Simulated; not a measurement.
# RbO8AuSe2, a composed functional: a self-consistent calculation at fixed positions

Program: an electronic-structure code (development build), plane waves with its own PAW datasets. The cell is strained, with displaced atoms. It was generated, and needn't be a real material.

## Input

Lengths are in Å, energies in eV and positions fractional. Keys for the starting density, mixing and convergence are left out.

```yaml
crystal:
  lattice:
    - [0.071632, 5.343148, 0.030238]
    - [5.293278, -2.597656, -0.046233]
    - [3.291832, 0.006836, -6.683365]
  atoms:
    - { symbol: Rb, position: [0.490932, 0.985023, 0.505441] }
    - { symbol: O, position: [0.66775, 0.343838, 0.075572] }
    - { symbol: O, position: [0.320606, 0.650491, 0.929951] }
    - { symbol: Au, position: [0.000693, 0.002297, 0.997645] }
    - { symbol: O, position: [0.375691, 0.232251, 0.788364] }
    - { symbol: O, position: [0.123903, 0.766611, 0.216087] }
    - { symbol: O, position: [0.632268, 0.778156, 0.198381] }
    - { symbol: O, position: [0.871802, 0.246843, 0.783741] }
    - { symbol: Se, position: [0.703225, 0.409191, 0.831916] }
    - { symbol: Se, position: [0.296449, 0.60029, 0.158056] }
    - { symbol: O, position: [0.850807, 0.709129, 0.671289] }
    - { symbol: O, position: [0.143001, 0.285926, 0.331307] }
kpoints:
  mp_grid: { grid: [4, 4, 3], shift: [0.0, 0.5, 0.5] }
magnetization:
  spin_polarized: false
scf:
  occupations: { method: fermi_dirac }
  lower_state_search: "off"
hamiltonian:
  pseudopotentials: { kind: paw }
  xc: { exchange: r2scan, correlation: pbesol }
basis:
  ecutwfc: 500
```

## Result

- Free energy: -31977.4467 eV per cell, -2664.7872 eV per atom (its zero depends on the PAW datasets)
- Energy extrapolated to zero smearing: -31977.4467 eV per cell
- Valence electrons: 108
- k-points at the start of the run: 24
- Spin: not polarised

Electrons near each atom are the smooth valence density's integral over a sphere (radii in Å: Rb 1.40, O 0.95, Au 1.40, Se 1.40). The spheres may overlap, only waves up to 11 Å⁻¹ are summed, and the values aren't ionic charges.

| Atom | Electrons |
|---|---|
| Rb 1 | 7.45 |
| O 2 | 5.72 |
| O 3 | 5.84 |
| Au 4 | 17.99 |
| O 5 | 5.76 |
| O 6 | 5.73 |
| O 7 | 5.75 |
| O 8 | 5.81 |
| Se 9 | 18.27 |
| Se 10 | 17.90 |
| O 11 | 5.99 |
| O 12 | 5.83 |

Long-wave Fourier components of the smooth valence density, as its integral over the cell times exp(-iG·r), in electrons:

| h k l | d, Å | Re | Im |
|---|---|---|---|
| 0 0 1 | 6.664 | 34.5 | 0.95 |
| 0 1 1 | 5.104 | 14.2 | -0.81 |
| 0 1 0 | 4.765 | -6.50 | 0.73 |
| 1 0 0 | 4.719 | 3.08 | -0.18 |
| 1 -1 0 | 4.602 | 2.23 | -0.29 |
| 1 0 1 | 4.304 | -14.9 | -0.58 |
| 1 -1 -1 | 4.264 | -14.5 | 0.32 |
| 0 1 2 | 3.585 | 45.3 | 1.23 |
| 1 0 -1 | 3.517 | 28.8 | 0.11 |
| 1 -1 1 | 3.441 | 28.9 | 0.81 |
| 0 0 2 | 3.332 | -8.83 | -1.41 |
| 0 1 -1 | 3.249 | -21.9 | 1.44 |
| 1 -1 -2 | 3.045 | -1.02 | 1.47 |
| 1 0 2 | 3.041 | -0.42 | -0.23 |

This state isn't known to be the ground state.
